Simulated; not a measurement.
# CdP, r2SCAN: a self-consistent calculation at fixed positions

Program: an electronic-structure code (development build), plane waves with its own PAW datasets. The system is an isolated atom, molecule or cluster in a periodic box.

## Input

Lengths are in Å, energies in eV and positions fractional. Keys for the starting density, mixing and convergence are left out.

```yaml
crystal:
  lattice:
    - [13.164402, 0.0, 0.0]
    - [0.0, 13.164402, 0.0]
    - [0.0, 0.0, 13.164402]
  atoms:
    - { symbol: Cd, position: [0.5, 0.5, 0.387850636], spin: 1.5 }
    - { symbol: P, position: [0.5, 0.5, 0.612149364], spin: 1.5 }
kpoints:
  mp_grid: { grid: [1, 1, 1], shift: [0.0, 0.0, 0.0] }
magnetization:
  spin_polarized: true
scf:
  occupations: { method: gaussian, width: 0.0755 }
hamiltonian:
  pseudopotentials: { kind: paw }
  xc: r2scan
basis:
  ecutwfc: 500
```

## Result

- Free energy: -9023.2242 eV per cell, -4511.6121 eV per atom (its zero depends on the PAW datasets)
- Energy extrapolated to zero smearing: -9023.2242 eV per cell
- Valence electrons: 25
- k-points at the start of the run: 1
- Spin: collinear
- Total spin moment of the cell: about 3.0 μB

Electrons near each atom are the smooth valence density's integral over a sphere (radii in Å: Cd 1.40, P 1.39). The spheres may overlap, only waves up to 11 Å⁻¹ are summed, and the values aren't ionic charges. The spin moments are the program's own, from other spheres that don't overlap.

| Atom | Electrons | Spin moment, μB |
|---|---|---|
| Cd 1 | 18.58 | 0.12 |
| P 2 | 3.80 | 1.73 |

Long-wave Fourier components of the smooth valence density, as its integral over the cell times exp(-iG·r), in electrons:

| h k l | d, Å | Re | Im |
|---|---|---|---|
| 0 0 1 | 13.164 | -18.4 | -9.49 |
| 0 1 0 | 13.164 | -24.2 | 0.00 |
| 1 0 0 | 13.164 | -24.2 | 0.00 |
| 0 1 1 | 9.309 | 17.9 | 9.37 |
| 0 1 -1 | 9.309 | 17.9 | -9.37 |
| 1 0 1 | 9.309 | 17.9 | 9.37 |
| 1 0 -1 | 9.309 | 17.9 | -9.37 |
| 1 1 0 | 9.309 | 23.5 | 0.00 |
| 1 -1 0 | 9.309 | 23.5 | 0.00 |
| 1 1 1 | 7.601 | -17.4 | -9.25 |
| 1 1 -1 | 7.601 | -17.4 | 9.25 |
| 1 -1 1 | 7.601 | -17.4 | -9.25 |
| 1 -1 -1 | 7.601 | -17.4 | 9.25 |
| 0 0 2 | 6.582 | 3.53 | 13.9 |

This state isn't known to be the ground state.
